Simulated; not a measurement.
# PdHgCl6Cs2, PBE: a self-consistent calculation at fixed positions

Program: an electronic-structure code (development build), plane waves with its own PAW datasets. The cell matches entry 1534699 of the Crystallography Open Database, at 1.010 times its volume per atom.

## Input

Lengths are in Å, energies in eV and positions fractional. Keys for the starting density, mixing and convergence are left out.

```yaml
crystal:
  lattice:
    - [0.0, 7.456097, 0.0]
    - [7.456097, 0.0, 0.0]
    - [3.728049, 3.728049, -5.454629]
  atoms:
    - { symbol: Pd, position: [0.0, 0.0, 0.0] }
    - { symbol: Hg, position: [0.5, 0.5, 0.0] }
    - { symbol: Cl, position: [0.288, 0.288, 0.424] }
    - { symbol: Cl, position: [0.712, 0.712, 0.576] }
    - { symbol: Cs, position: [0.75, 0.25, 0.5] }
    - { symbol: Cs, position: [0.25, 0.75, 0.5] }
    - { symbol: Cl, position: [0.218, 0.218, 0.0] }
    - { symbol: Cl, position: [0.218, 0.782, 0.0] }
    - { symbol: Cl, position: [0.782, 0.782, 0.0] }
    - { symbol: Cl, position: [0.782, 0.218, 0.0] }
kpoints:
  mp_grid: { grid: [3, 3, 4], shift: [0.5, 0.5, 0.5] }
magnetization:
  spin_polarized: false
scf:
  occupations: { method: fermi_dirac }
  lower_state_search: "off"
hamiltonian:
  pseudopotentials: { kind: paw }
  xc: pbe
basis:
  ecutwfc: 420
```

## Result

- Free energy: -38616.6077 eV per cell, -3861.6608 eV per atom (its zero depends on the PAW datasets)
- Energy extrapolated to zero smearing: -38616.6073 eV per cell
- Valence electrons: 98
- k-points at the start of the run: 12
- Spin: not polarised

Electrons near each atom are the smooth valence density's integral over a sphere (radii in Å: Pd 1.40, Hg 1.40, Cl 1.28, Cs 1.40). The spheres may overlap, only waves up to 11 Å⁻¹ are summed, and the values aren't ionic charges.

| Atom | Electrons |
|---|---|
| Pd 1 | 17.42 |
| Hg 2 | 18.60 |
| Cl 3 | 6.23 |
| Cl 4 | 6.23 |
| Cs 5 | 6.68 |
| Cs 6 | 6.68 |
| Cl 7 | 6.25 |
| Cl 8 | 6.25 |
| Cl 9 | 6.25 |
| Cl 10 | 6.25 |

Long-wave Fourier components of the smooth valence density, as its integral over the cell times exp(-iG·r), in electrons:

| h k l | d, Å | Re | Im |
|---|---|---|---|
| 0 1 0 | 6.156 | 0.45 | 0.00 |
| 0 1 1 | 6.156 | 0.45 | 0.00 |
| 1 0 0 | 6.156 | 0.45 | 0.00 |
| 1 0 1 | 6.156 | 0.45 | 0.00 |
| 0 0 1 | 5.455 | 33.0 | 0.00 |
| 1 1 1 | 5.272 | 32.2 | 0.00 |
| 1 -1 0 | 5.272 | 32.2 | 0.00 |
| 1 1 2 | 3.791 | 29.3 | 0.00 |
| 1 1 0 | 3.791 | 29.3 | 0.00 |
| 1 -1 1 | 3.791 | 29.3 | 0.00 |
| 1 -1 -1 | 3.791 | 29.3 | 0.00 |
| 0 2 1 | 3.728 | 28.6 | 0.00 |
| 2 0 1 | 3.728 | 28.6 | 0.00 |
| 0 1 2 | 3.268 | 7.33 | 0.00 |

This state isn't known to be the ground state.
